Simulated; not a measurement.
# As6Ta2O2, PBEsol: a self-consistent calculation at fixed positions

Program: an electronic-structure code (development build), plane waves with its own PAW datasets. The cell is a known structure type with other elements put in, at an estimated volume, with no exact symmetry. It was generated, and needn't be a real material.

## Input

Lengths are in Å, energies in eV and positions fractional. Keys for the starting density, mixing and convergence are left out.

```yaml
crystal:
  lattice:
    - [3.06787724, 5.29962712, -0.01501389]
    - [-2.99830366, 5.25945913, -0.02166435]
    - [0.00591961, -0.01884463, 5.39623328]
  atoms:
    - { symbol: As, position: [0.151881, 0.155265, 0.272871] }
    - { symbol: As, position: [0.801497, 0.334356, 0.740095] }
    - { symbol: As, position: [0.63888, 0.178784, 0.268778] }
    - { symbol: As, position: [0.841932, 0.814374, 0.750514] }
    - { symbol: As, position: [0.175909, 0.68169, 0.224523] }
    - { symbol: As, position: [0.329637, 0.831377, 0.75089] }
    - { symbol: Ta, position: [0.65837, 0.666671, 0.24473] }
    - { symbol: Ta, position: [0.363255, 0.301195, 0.752954] }
    - { symbol: O, position: [0.003579, 0.011659, 0.980353] }
    - { symbol: O, position: [0.991747, 0.006518, 0.495107] }
kpoints:
  mp_grid: { grid: [4, 4, 4], shift: [0.0, 0.0, 0.5] }
magnetization:
  spin_polarized: false
scf:
  occupations: { method: gaussian, width: 0.075 }
  lower_state_search: "off"
hamiltonian:
  pseudopotentials: { kind: paw }
  xc: pbesol
basis:
  ecutwfc: 420
```

## Result

- Free energy: -49604.2924 eV per cell, -4960.4292 eV per atom (its zero depends on the PAW datasets)
- Energy extrapolated to zero smearing: -49604.2808 eV per cell
- Valence electrons: 128
- k-points at the start of the run: 32
- Spin: not polarised

Electrons near each atom are the smooth valence density's integral over a sphere (radii in Å: As 1.40, Ta 1.40, O 0.95). The spheres may overlap, only waves up to 11 Å⁻¹ are summed, and the values aren't ionic charges.

| Atom | Electrons |
|---|---|
| As 1 | 13.99 |
| As 2 | 13.97 |
| As 3 | 13.89 |
| As 4 | 13.86 |
| As 5 | 13.91 |
| As 6 | 13.94 |
| Ta 7 | 10.75 |
| Ta 8 | 10.78 |
| O 9 | 5.62 |
| O 10 | 5.65 |

Long-wave Fourier components of the smooth valence density, as its integral over the cell times exp(-iG·r), in electrons:

| h k l | d, Å | Re | Im |
|---|---|---|---|
| 0 0 1 | 5.396 | -1.52 | 0.87 |
| 1 0 0 | 5.290 | 8.47 | 0.59 |
| 1 1 0 | 5.279 | 17.9 | -0.93 |
| 0 1 0 | 5.230 | 14.7 | -0.08 |
| 1 1 -1 | 3.787 | -2.61 | 2.18 |
| 1 0 -1 | 3.780 | 8.17 | -1.88 |
| 1 0 1 | 3.775 | -7.70 | -2.59 |
| 0 1 -1 | 3.766 | 3.05 | 5.10 |
| 1 1 1 | 3.760 | 3.59 | 1.00 |
| 0 1 1 | 3.745 | -7.17 | 4.57 |
| 2 1 0 | 3.062 | 1.08 | -4.95 |
| 1 -1 0 | 3.033 | 1.34 | -8.12 |
| 1 2 0 | 3.027 | 2.27 | -2.01 |
| 0 0 2 | 2.698 | -57.6 | 1.95 |

This state isn't known to be the ground state.
